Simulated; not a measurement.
# Ba2Ir2S4, PBE: a self-consistent calculation at fixed positions

Program: an electronic-structure code (development build), plane waves with its own PAW datasets. The cell is a known structure type with other elements put in, at an estimated volume. It was generated, and needn't be a real material.

## Input

Lengths are in Å, energies in eV and positions fractional. Keys for the starting density, mixing and convergence are left out.

```yaml
crystal:
  lattice:
    - [4.244424, 0.0, 0.0]
    - [0.0, 4.776197, 0.0]
    - [0.0, 0.0, 9.407049]
  atoms:
    - { symbol: Ba, position: [0.25, 0.75, 0.32245] }
    - { symbol: Ba, position: [0.75, 0.25, 0.67755] }
    - { symbol: Ir, position: [0.75, 0.25, 0.0906] }
    - { symbol: Ir, position: [0.25, 0.75, 0.9094] }
    - { symbol: S, position: [0.75, 0.75, 0.0557] }
    - { symbol: S, position: [0.25, 0.25, 0.9443] }
    - { symbol: S, position: [0.75, 0.25, 0.3473] }
    - { symbol: S, position: [0.25, 0.75, 0.6527] }
kpoints:
  mp_grid: { grid: [4, 4, 2], shift: [0.0, 0.5, 0.0] }
magnetization:
  spin_polarized: false
scf:
  occupations: { method: fermi_dirac }
  lower_state_search: "off"
hamiltonian:
  pseudopotentials: { kind: paw }
  xc: pbe
basis:
  ecutwfc: 420
```

## Result

- Free energy: -39385.2215 eV per cell, -4923.1527 eV per atom (its zero depends on the PAW datasets)
- Energy extrapolated to zero smearing: -39385.1431 eV per cell
- Valence electrons: 78
- k-points at the start of the run: 12
- Spin: not polarised

Electrons near each atom are the smooth valence density's integral over a sphere (radii in Å: Ba 1.40, Ir 1.40, S 1.32). The spheres may overlap, only waves up to 11 Å⁻¹ are summed, and the values aren't ionic charges.

| Atom | Electrons |
|---|---|
| Ba 1 | 7.36 |
| Ba 2 | 7.36 |
| Ir 3 | 15.92 |
| Ir 4 | 15.92 |
| S 5 | 5.47 |
| S 6 | 5.47 |
| S 7 | 5.38 |
| S 8 | 5.38 |

Long-wave Fourier components of the smooth valence density, as its integral over the cell times exp(-iG·r), in electrons:

| h k l | d, Å | Re | Im |
|---|---|---|---|
| 0 0 1 | 9.407 | 23.2 | 0.00 |
| 0 0 2 | 4.704 | 7.30 | 0.00 |
| 0 1 1 | 4.259 | -7.90 | 0.00 |
| 0 1 -1 | 4.259 | 7.90 | 0.00 |
| 1 0 1 | 3.869 | 12.7 | 0.00 |
| 1 0 -1 | 3.869 | -12.7 | 0.00 |
| 0 1 2 | 3.351 | -16.4 | 0.00 |
| 0 1 -2 | 3.351 | 16.4 | 0.00 |
| 1 1 0 | 3.173 | 28.6 | 0.00 |
| 1 -1 0 | 3.173 | -28.6 | 0.00 |
| 1 0 2 | 3.151 | 22.8 | 0.00 |
| 1 0 -2 | 3.151 | -22.8 | 0.00 |
| 0 0 3 | 3.136 | 12.7 | 0.00 |
| 1 1 1 | 3.006 | 5.83 | 0.00 |

This state isn't known to be the ground state.
